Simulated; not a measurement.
# Pb3Se3Ta2Pt4, r2SCAN: a self-consistent calculation at fixed positions

Program: an electronic-structure code (development build), plane waves with its own PAW datasets. The cell is a stack of two films. It was generated, and needn't be a real material.

## Input

Lengths are in Å, energies in eV and positions fractional. Keys for the starting density, mixing and convergence are left out.

```yaml
crystal:
  lattice:
    - [4.287668, 0.104651, 0.007787]
    - [2.235126, 3.928578, 0.011614]
    - [0.026603, 0.030236, 15.745019]
  atoms:
    - { symbol: Pb, position: [0.58918, 0.393767, 0.149499] }
    - { symbol: Pb, position: [0.93159, 0.703271, 0.353193] }
    - { symbol: Pb, position: [0.265039, 0.05762, 0.556984] }
    - { symbol: Se, position: [0.916642, 0.72061, 0.053108] }
    - { symbol: Se, position: [0.283402, 0.04559, 0.253236] }
    - { symbol: Se, position: [0.624864, 0.365284, 0.460602] }
    - { symbol: Ta, position: [0.898632, 0.438982, 0.723183] }
    - { symbol: Ta, position: [0.458049, 0.47788, 0.879879] }
    - { symbol: Pt, position: [0.21639, 0.795842, 0.716828] }
    - { symbol: Pt, position: [0.144523, 0.093522, 0.882653] }
    - { symbol: Pt, position: [0.788371, 0.780361, 0.884503] }
    - { symbol: Pt, position: [0.56248, 0.114316, 0.719898] }
kpoints:
  mp_grid: { grid: [5, 5, 2], shift: [0.0, 0.5, 0.5] }
magnetization:
  spin_polarized: false
scf:
  occupations: { method: fermi_dirac, width: 0.0101 }
  lower_state_search: "off"
hamiltonian:
  pseudopotentials: { kind: paw }
  xc: r2scan
basis:
  ecutwfc: 500
```

## Result

- Free energy: -122232.6907 eV per cell, -10186.0576 eV per atom (its zero depends on the PAW datasets)
- Energy extrapolated to zero smearing: -122232.6892 eV per cell
- Valence electrons: 188
- k-points at the start of the run: 25
- Spin: not polarised

Electrons near each atom are the smooth valence density's integral over a sphere (radii in Å: Pb 1.40, Se 1.40, Ta 1.40, Pt 1.40). The spheres may overlap, only waves up to 11 Å⁻¹ are summed, and the values aren't ionic charges.

| Atom | Electrons |
|---|---|
| Pb 1 | 11.91 |
| Pb 2 | 11.91 |
| Pb 3 | 12.01 |
| Se 4 | 14.96 |
| Se 5 | 15.07 |
| Se 6 | 15.03 |
| Ta 7 | 11.72 |
| Ta 8 | 11.70 |
| Pt 9 | 17.71 |
| Pt 10 | 17.70 |
| Pt 11 | 17.71 |
| Pt 12 | 17.70 |

Long-wave Fourier components of the smooth valence density, as its integral over the cell times exp(-iG·r), in electrons:

| h k l | d, Å | Re | Im |
|---|---|---|---|
| 0 0 1 | 15.745 | 12.7 | 37.5 |
| 0 0 2 | 7.872 | -25.1 | 18.2 |
| 0 0 3 | 5.248 | -9.57 | -6.73 |
| 0 0 4 | 3.936 | -1.09 | 19.4 |
| 0 1 0 | 3.873 | 11.3 | 4.43 |
| 1 1 0 | 3.827 | -2.95 | -1.91 |
| 0 1 1 | 3.764 | -4.25 | 28.6 |
| 0 1 -1 | 3.757 | -0.51 | 7.26 |
| 1 1 1 | 3.723 | -9.56 | 10.7 |
| 1 1 -1 | 3.715 | -11.0 | 5.87 |
| 1 0 0 | 3.675 | -0.45 | -0.36 |
| 1 0 1 | 3.580 | 17.6 | 7.48 |
| 1 0 -1 | 3.578 | 8.35 | 7.60 |
| 0 1 2 | 3.480 | -22.1 | 1.17 |

This state isn't known to be the ground state.
